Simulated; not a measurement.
# S4Ge4, PBE: a self-consistent calculation at fixed positions

Program: an electronic-structure code (development build), plane waves with its own PAW datasets. The cell is strained, with displaced atoms. It was generated, and needn't be a real material.

## Input

Lengths are in Å, energies in eV and positions fractional. Keys for the starting density, mixing and convergence are left out.

```yaml
crystal:
  lattice:
    - [10.581205, -0.052613, 0.005092]
    - [-0.018303, 3.627504, -0.060427]
    - [0.002089, -0.071249, 4.426663]
  atoms:
    - { symbol: S, position: [0.849572, 0.258383, 0.508734] }
    - { symbol: S, position: [0.6488, 0.7312, 0.010509] }
    - { symbol: S, position: [0.34961, 0.247843, 0.994094] }
    - { symbol: S, position: [0.153726, 0.75549, 0.501166] }
    - { symbol: Ge, position: [0.124791, 0.265443, 0.111192] }
    - { symbol: Ge, position: [0.379386, 0.755533, 0.635341] }
    - { symbol: Ge, position: [0.62637, 0.258446, 0.370984] }
    - { symbol: Ge, position: [0.875123, 0.761056, 0.865231] }
kpoints:
  mp_grid: { grid: [2, 5, 4], shift: [0.0, 0.0, 0.0] }
magnetization:
  spin_polarized: false
scf:
  occupations: { method: fermi_dirac }
  lower_state_search: "off"
hamiltonian:
  pseudopotentials: { kind: paw }
  xc: pbe
basis:
  ecutwfc: 420
```

## Result

- Free energy: -20790.1928 eV per cell, -2598.7741 eV per atom (its zero depends on the PAW datasets)
- Energy extrapolated to zero smearing: -20790.1922 eV per cell
- Valence electrons: 80
- k-points at the start of the run: 22
- Spin: not polarised

Electrons near each atom are the smooth valence density's integral over a sphere (radii in Å: S 1.32, Ge 1.40). The spheres may overlap, only waves up to 11 Å⁻¹ are summed, and the values aren't ionic charges.

| Atom | Electrons |
|---|---|
| S 1 | 5.35 |
| S 2 | 5.34 |
| S 3 | 5.35 |
| S 4 | 5.30 |
| Ge 5 | 12.63 |
| Ge 6 | 12.71 |
| Ge 7 | 12.73 |
| Ge 8 | 12.71 |

Long-wave Fourier components of the smooth valence density, as its integral over the cell times exp(-iG·r), in electrons:

| h k l | d, Å | Re | Im |
|---|---|---|---|
| 1 0 0 | 10.581 | -0.30 | 0.24 |
| 2 0 0 | 5.290 | -5.23 | 0.01 |
| 0 0 1 | 4.425 | 0.86 | 1.65 |
| 1 0 1 | 4.083 | 13.7 | -0.56 |
| 1 0 -1 | 4.081 | 12.3 | -1.78 |
| 0 1 0 | 3.626 | -0.90 | 0.01 |
| 3 0 0 | 3.527 | -0.49 | -0.48 |
| 1 -1 0 | 3.441 | 0.12 | 0.32 |
| 1 1 0 | 3.420 | 0.09 | -0.31 |
| 2 0 1 | 3.395 | -29.7 | -0.25 |
| 2 0 -1 | 3.393 | 29.6 | -1.27 |
| 2 -1 0 | 3.005 | 28.5 | 1.90 |
| 2 1 0 | 2.977 | -28.2 | 3.18 |
| 0 1 -1 | 2.851 | 25.9 | -2.33 |

This state isn't known to be the ground state.
